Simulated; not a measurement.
# Nb4Ni4Ge4, r2SCAN: a self-consistent calculation at fixed positions

Program: an electronic-structure code (development build), plane waves with its own PAW datasets. The cell is a slab in vacuum. It was generated, and needn't be a real material.

## Input

Lengths are in Å, energies in eV and positions fractional. Keys for the starting density, mixing and convergence are left out.

```yaml
crystal:
  lattice:
    - [3.772786, 0.0, 0.0]
    - [-0.269764, 7.128352, 0.0]
    - [0.0, 0.0, 22.42312776]
  atoms:
    - { symbol: Nb, position: [0.280222, 0.657822, 0.53084823] }
    - { symbol: Nb, position: [0.749314, 0.17811, 0.3790729] }
    - { symbol: Nb, position: [0.253192, 0.82372, 0.39147295] }
    - { symbol: Nb, position: [0.776891, 0.313449, 0.52016917] }
    - { symbol: Ni, position: [0.283271, 0.060108, 0.57019499] }
    - { symbol: Ni, position: [0.789191, 0.545387, 0.6209271] }
    - { symbol: Ni, position: [0.272335, 0.427791, 0.43109498] }
    - { symbol: Ni, position: [0.782258, 0.917812, 0.48140455] }
    - { symbol: Ge, position: [0.308329, 0.368116, 0.60366326] }
    - { symbol: Ge, position: [0.789942, 0.863623, 0.5890233] }
    - { symbol: Ge, position: [0.265265, 0.124708, 0.46567972] }
    - { symbol: Ge, position: [0.768993, 0.613743, 0.4525865] }
kpoints:
  mp_grid: { grid: [5, 3, 1], shift: [0.0, 0.0, 0.0] }
magnetization:
  spin_polarized: false
scf:
  occupations: { method: fermi_dirac }
  lower_state_search: "off"
hamiltonian:
  pseudopotentials: { kind: paw }
  xc: r2scan
efield:
  axis: 3
  dipole_correction: true
basis:
  ecutwfc: 500
```

## Result

- Free energy: -58844.0622 eV per cell, -4903.6718 eV per atom (its zero depends on the PAW datasets)
- Energy extrapolated to zero smearing: -58843.8776 eV per cell
- Valence electrons: 180
- k-points at the start of the run: 8
- Spin: not polarised

Electrons near each atom are the smooth valence density's integral over a sphere (radii in Å: Nb 1.40, Ni 1.38, Ge 1.40). The spheres may overlap, only waves up to 11 Å⁻¹ are summed, and the values aren't ionic charges.

| Atom | Electrons |
|---|---|
| Nb 1 | 11.38 |
| Nb 2 | 11.00 |
| Nb 3 | 11.05 |
| Nb 4 | 11.38 |
| Ni 5 | 17.84 |
| Ni 6 | 17.73 |
| Ni 7 | 17.94 |
| Ni 8 | 18.02 |
| Ge 9 | 13.36 |
| Ge 10 | 13.17 |
| Ge 11 | 13.59 |
| Ge 12 | 13.60 |

Long-wave Fourier components of the smooth valence density, as the integral over the cell of the density times exp(-iG·r), in electrons:

| h k l | d, Å | Re | Im |
|---|---|---|---|
| 0 0 1 | 22.423 | -157 | 6.31 |
| 0 0 2 | 11.212 | 100 | -9.08 |
| 0 0 3 | 7.474 | -33.7 | 5.77 |
| 0 1 0 | 7.128 | -2.42 | -1.98 |
| 0 1 1 | 6.793 | -2.90 | -6.65 |
| 0 1 -1 | 6.793 | 2.52 | 9.28 |
| 0 1 2 | 6.015 | 10.0 | 8.14 |
| 0 1 -2 | 6.015 | 3.14 | -7.59 |
| 0 0 4 | 5.606 | -16.5 | 3.70 |
| 0 1 3 | 5.159 | -14.7 | 0.33 |
| 0 1 -3 | 5.159 | -11.5 | -4.19 |
| 0 0 5 | 4.485 | 37.4 | -16.4 |
| 0 1 4 | 4.406 | 14.5 | -13.8 |
| 0 1 -4 | 4.406 | 17.4 | 19.8 |

This state isn't known to be the ground state. Spin polarisation was switched off, and a magnetic state may lie much lower.
